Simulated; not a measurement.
# Hf4CuSi4SrGa4, PBEsol: a self-consistent calculation at fixed positions

Program: an electronic-structure code (development build), plane waves with its own PAW datasets. The cell is a stack of two films. It was generated, and needn't be a real material.

## Input

Lengths are in Å, energies in eV and positions fractional. Keys for the starting density, mixing and convergence are left out.

```yaml
crystal:
  lattice:
    - [4.046119, -0.056969, -0.022562]
    - [-2.097108, 5.294147, 0.020661]
    - [-0.067893, 0.021716, 12.074917]
  atoms:
    - { symbol: Hf, position: [0.348279, 0.961692, 0.188244] }
    - { symbol: Hf, position: [0.054678, 0.370437, 0.071605] }
    - { symbol: Hf, position: [0.071784, 0.367767, 0.316788] }
    - { symbol: Hf, position: [0.649186, 0.573734, 0.482826] }
    - { symbol: Cu, position: [0.318193, 0.949014, 0.40202] }
    - { symbol: Si, position: [0.651095, 0.494896, 0.190222] }
    - { symbol: Si, position: [0.799785, 0.854711, 0.065916] }
    - { symbol: Si, position: [0.751457, 0.753984, 0.321924] }
    - { symbol: Si, position: [0.929756, 0.133006, 0.478558] }
    - { symbol: Sr, position: [0.065786, 0.393722, 0.769664] }
    - { symbol: Ga, position: [0.750145, 0.822343, 0.661753] }
    - { symbol: Ga, position: [0.322031, 0.949655, 0.860335] }
    - { symbol: Ga, position: [0.710811, 0.734852, 0.914092] }
    - { symbol: Ga, position: [0.396772, 0.022861, 0.603973] }
kpoints:
  mp_grid: { grid: [5, 4, 2], shift: [0.5, 0.0, 0.5] }
magnetization:
  spin_polarized: false
scf:
  occupations: { method: fermi_dirac, width: 0.1267 }
  lower_state_search: "off"
hamiltonian:
  pseudopotentials: { kind: paw }
  xc: pbesol
basis:
  ecutwfc: 420
```

## Result

- Free energy: -89929.5191 eV per cell, -6423.5371 eV per atom (its zero depends on the PAW datasets)
- Energy extrapolated to zero smearing: -89929.3317 eV per cell
- Valence electrons: 201
- k-points at the start of the run: 20
- Spin: not polarised

Electrons near each atom are the smooth valence density's integral over a sphere (radii in Å: Hf 1.40, Cu 1.40, Si 1.40, Sr 1.40, Ga 1.40). The spheres may overlap, only waves up to 11 Å⁻¹ are summed, and the values aren't ionic charges.

| Atom | Electrons |
|---|---|
| Hf 1 | 24.17 |
| Hf 2 | 24.02 |
| Hf 3 | 24.39 |
| Hf 4 | 24.33 |
| Cu 5 | 18.99 |
| Si 6 | 4.14 |
| Si 7 | 4.13 |
| Si 8 | 4.41 |
| Si 9 | 3.73 |
| Sr 10 | 8.09 |
| Ga 11 | 12.36 |
| Ga 12 | 12.03 |
| Ga 13 | 12.61 |
| Ga 14 | 12.34 |

Long-wave Fourier components of the smooth valence density, as its integral over the cell times exp(-iG·r), in electrons:

| h k l | d, Å | Re | Im |
|---|---|---|---|
| 0 0 1 | 12.074 | -15.5 | -35.7 |
| 0 0 2 | 6.037 | 5.23 | 5.37 |
| 0 1 0 | 5.264 | 8.46 | 9.52 |
| 0 1 1 | 4.831 | -21.9 | -2.71 |
| 0 1 -1 | 4.819 | 21.1 | -17.6 |
| 0 0 3 | 4.025 | -8.31 | -8.77 |
| 0 1 2 | 3.974 | -27.9 | 1.88 |
| 0 1 -2 | 3.961 | -11.3 | 18.0 |
| 1 -1 0 | 3.812 | -14.3 | 0.95 |
| 1 0 0 | 3.741 | -1.98 | -21.6 |
| 1 -1 -1 | 3.647 | -18.7 | -2.93 |
| 1 -1 1 | 3.623 | -8.66 | 44.5 |
| 1 0 -1 | 3.582 | 51.1 | 2.50 |
| 1 0 1 | 3.564 | -6.49 | -22.2 |

This state isn't known to be the ground state.
